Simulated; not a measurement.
# I2Pd2, PBE: a self-consistent calculation at fixed positions

Program: an electronic-structure code (development build), plane waves with its own PAW datasets. The cell is a known structure type with other elements put in, then strained and with its atoms displaced. It was generated, and needn't be a real material.

## Input

Lengths are in Å, energies in eV and positions fractional. Keys for the starting density, mixing and convergence are left out.

```yaml
crystal:
  lattice:
    - [4.432821, 0.011931, -0.004235]
    - [0.011931, 4.520726, 0.014871]
    - [-0.005548, 0.019482, 5.806422]
  atoms:
    - { symbol: I, position: [0.487792, 0.957168, 0.288029] }
    - { symbol: I, position: [0.024273, 0.47504, 0.696327] }
    - { symbol: Pd, position: [3.0e-05, 0.994484, 0.022447] }
    - { symbol: Pd, position: [0.494278, 0.496105, 0.993156] }
kpoints:
  mp_grid: { grid: [4, 4, 3], shift: [0.0, 0.5, 0.0] }
magnetization:
  spin_polarized: false
scf:
  occupations: { method: fermi_dirac, width: 0.0318 }
  lower_state_search: "off"
hamiltonian:
  pseudopotentials: { kind: paw }
  xc: pbe
basis:
  ecutwfc: 420
```

## Result

- Free energy: -28971.1767 eV per cell, -7242.7942 eV per atom (its zero depends on the PAW datasets)
- Energy extrapolated to zero smearing: -28971.1678 eV per cell
- Valence electrons: 70
- k-points at the start of the run: 24
- Spin: not polarised

Electrons near each atom are the smooth valence density's integral over a sphere (radii in Å: I 1.40, Pd 1.40). The spheres may overlap, only waves up to 11 Å⁻¹ are summed, and the values aren't ionic charges.

| Atom | Electrons |
|---|---|
| I 1 | 15.06 |
| I 2 | 15.03 |
| Pd 3 | 17.12 |
| Pd 4 | 17.11 |

Long-wave Fourier components of the smooth valence density, as its integral over the cell times exp(-iG·r), in electrons:

| h k l | d, Å | Re | Im |
|---|---|---|---|
| 0 0 1 | 5.806 | 23.4 | -1.94 |
| 0 1 0 | 4.521 | -0.35 | 1.59 |
| 1 0 0 | 4.433 | -0.07 | -3.52 |
| 0 1 1 | 3.579 | 5.74 | -23.9 |
| 0 1 -1 | 3.555 | -3.70 | 23.8 |
| 1 0 -1 | 3.527 | -1.95 | -18.9 |
| 1 0 1 | 3.520 | -0.34 | 19.5 |
| 1 1 0 | 3.174 | 3.80 | -2.48 |
| 1 -1 0 | 3.157 | 3.89 | 4.94 |
| 0 0 2 | 2.903 | 5.88 | -3.86 |
| 1 1 1 | 2.789 | 24.0 | 0.43 |
| 1 1 -1 | 2.781 | 29.9 | 3.16 |
| 1 -1 -1 | 2.780 | 27.9 | -1.04 |
| 1 -1 1 | 2.766 | 25.8 | -2.17 |

This state isn't known to be the ground state.
